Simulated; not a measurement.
# Ta2PtS2, r2SCAN with spin-orbit coupling: a self-consistent calculation at fixed positions

Program: an electronic-structure code (development build), plane waves with its own PAW datasets. The cell is a known structure type with other elements put in, then strained and with its atoms displaced. It was generated, and needn't be a real material.

## Input

Lengths are in Å, energies in eV and positions fractional. Keys for the starting density, mixing and convergence are left out.

```yaml
crystal:
  lattice:
    - [0.002357, -0.015041, 3.188278]
    - [4.205405, -3.121771, 1.612047]
    - [4.233651, 3.162273, -1.605895]
  atoms:
    - { symbol: Ta, position: [0.494883, 0.689645, 0.678857] }
    - { symbol: Ta, position: [0.505325, 0.313407, 0.309463] }
    - { symbol: Pt, position: [0.994407, 0.0007, 0.000833] }
    - { symbol: S, position: [0.697078, 0.793042, 0.214615] }
    - { symbol: S, position: [0.287632, 0.221787, 0.784454] }
kpoints:
  mp_grid: { grid: [6, 4, 4], shift: [0.0, 0.5, 0.5] }
magnetization:
  noncollinear: true
  spin_orbit: true
scf:
  occupations: { method: fermi_dirac, width: 0.0588 }
hamiltonian:
  pseudopotentials: { kind: paw_fr }
  xc: r2scan
basis:
  ecutwfc: 500
```

## Result

- Free energy: -34159.0082 eV per cell, -6831.8016 eV per atom (its zero depends on the PAW datasets)
- Energy extrapolated to zero smearing: -34158.9845 eV per cell
- Valence electrons: 56
- k-points at the start of the run: 48
- Spin: spinor wavefunctions, with every site's spin moment under 0.01 μB

Electrons near each atom are the smooth valence density's integral over a sphere (radii in Å: Ta 1.40, Pt 1.40, S 1.32). The spheres may overlap, only waves up to 11 Å⁻¹ are summed, and the values aren't ionic charges.

| Atom | Electrons |
|---|---|
| Ta 1 | 10.88 |
| Ta 2 | 10.87 |
| Pt 3 | 18.33 |
| S 4 | 6.31 |
| S 5 | 6.19 |

Long-wave Fourier components of the smooth valence density, as its integral over the cell times exp(-iG·r), in electrons:

| h k l | d, Å | Re | Im |
|---|---|---|---|
| 0 0 1 | 5.056 | 8.81 | -0.36 |
| 0 1 0 | 5.009 | 9.22 | -0.08 |
| 0 1 1 | 4.219 | 9.07 | -0.81 |
| 0 1 -1 | 3.134 | 20.0 | -0.38 |
| 1 1 0 | 2.984 | 11.0 | 0.26 |
| 1 0 -1 | 2.981 | 10.5 | 0.04 |
| 1 1 -1 | 2.853 | -2.48 | 0.95 |
| 1 0 0 | 2.831 | -2.99 | 0.32 |
| 0 1 2 | 2.576 | 19.9 | 0.48 |
| 0 2 1 | 2.557 | 19.7 | -0.02 |
| 0 0 2 | 2.528 | -1.27 | -0.64 |
| 0 2 0 | 2.505 | -1.50 | 0.35 |
| 1 0 -2 | 2.367 | 14.3 | -0.13 |
| 1 2 0 | 2.360 | 14.0 | 0.12 |

This state isn't known to be the ground state.
